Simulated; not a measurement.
# Ba2PdO3, HSE06: a self-consistent calculation at fixed positions

Program: an electronic-structure code (development build), plane waves with its own PAW datasets. The cell matches entry 1000071 of the Crystallography Open Database, at 0.979 times its volume per atom.

## Input

Lengths are in Å, energies in eV and positions fractional. Keys for the starting density, mixing and convergence are left out.

```yaml
crystal:
  lattice:
    - [0.0, 0.0, 3.808798]
    - [0.0, -4.050856, 0.0]
    - [6.619874, 2.025428, -1.904399]
  atoms:
    - { symbol: Ba, position: [0.3539, 0.3539, 0.7078], spin: 0.0 }
    - { symbol: Ba, position: [0.6461, 0.6461, 0.2922], spin: 0.0 }
    - { symbol: Pd, position: [0.0, 0.0, 0.0], spin: 1.0 }
    - { symbol: O, position: [0.0, 0.5, 0.0], spin: 0.0 }
    - { symbol: O, position: [0.1519, 0.1519, 0.3038], spin: 0.0 }
    - { symbol: O, position: [0.8481, 0.8481, 0.6962], spin: 0.0 }
kpoints:
  mp_grid: { grid: [3, 3, 2], shift: [0, 0, 0] }
magnetization:
  spin_polarized: true
scf:
  occupations: { method: fermi_dirac }
hamiltonian:
  pseudopotentials: { kind: paw }
  xc: hse06
basis:
  ecutwfc: 420
```

## Result

The hybrid ran on the mesh above. Its free energy and density were then corrected to a 5×5×3 mesh, by adding the change that a PBE run showed between the two meshes.

- Free energy: -20590.2159 eV per cell, -3431.7026 eV per atom (its zero depends on the PAW datasets)
- Valence electrons: 56
- k-points at the start of the run: 10
- Spin: collinear, with every site's spin moment under 0.01 μB

Electrons near each atom are the smooth valence density's integral over a sphere (radii in Å: Ba 1.40, Pd 1.40, O 0.95). The spheres may overlap, only waves up to 11 Å⁻¹ are summed, and the values aren't ionic charges.

| Atom | Electrons |
|---|---|
| Ba 1 | 7.43 |
| Ba 2 | 7.43 |
| Pd 3 | 17.67 |
| O 4 | 5.73 |
| O 5 | 5.67 |
| O 6 | 5.67 |

Long-wave Fourier components of the smooth valence density, as its integral over the cell times exp(-iG·r), in electrons:

| h k l | d, Å | Re | Im |
|---|---|---|---|
| 0 0 1 | 6.620 | 14.1 | 0.00 |
| 0 1 0 | 3.874 | 8.31 | 0.00 |
| 0 1 -1 | 3.874 | 8.31 | 0.00 |
| 1 0 0 | 3.660 | 18.4 | 0.00 |
| 1 0 -1 | 3.660 | 18.4 | 0.00 |
| 0 0 2 | 3.310 | 2.51 | 0.00 |
| 0 1 1 | 2.984 | 4.57 | 0.00 |
| 0 1 -2 | 2.984 | 4.57 | 0.00 |
| 1 0 1 | 2.883 | 12.9 | 0.00 |
| 1 0 -2 | 2.883 | 12.9 | 0.00 |
| 1 1 -1 | 2.775 | 21.1 | 0.00 |
| 1 -1 0 | 2.775 | 21.1 | 0.00 |
| 1 1 0 | 2.559 | 1.96 | 0.00 |
| 1 1 -2 | 2.559 | 1.96 | 0.00 |

This state isn't known to be the ground state.
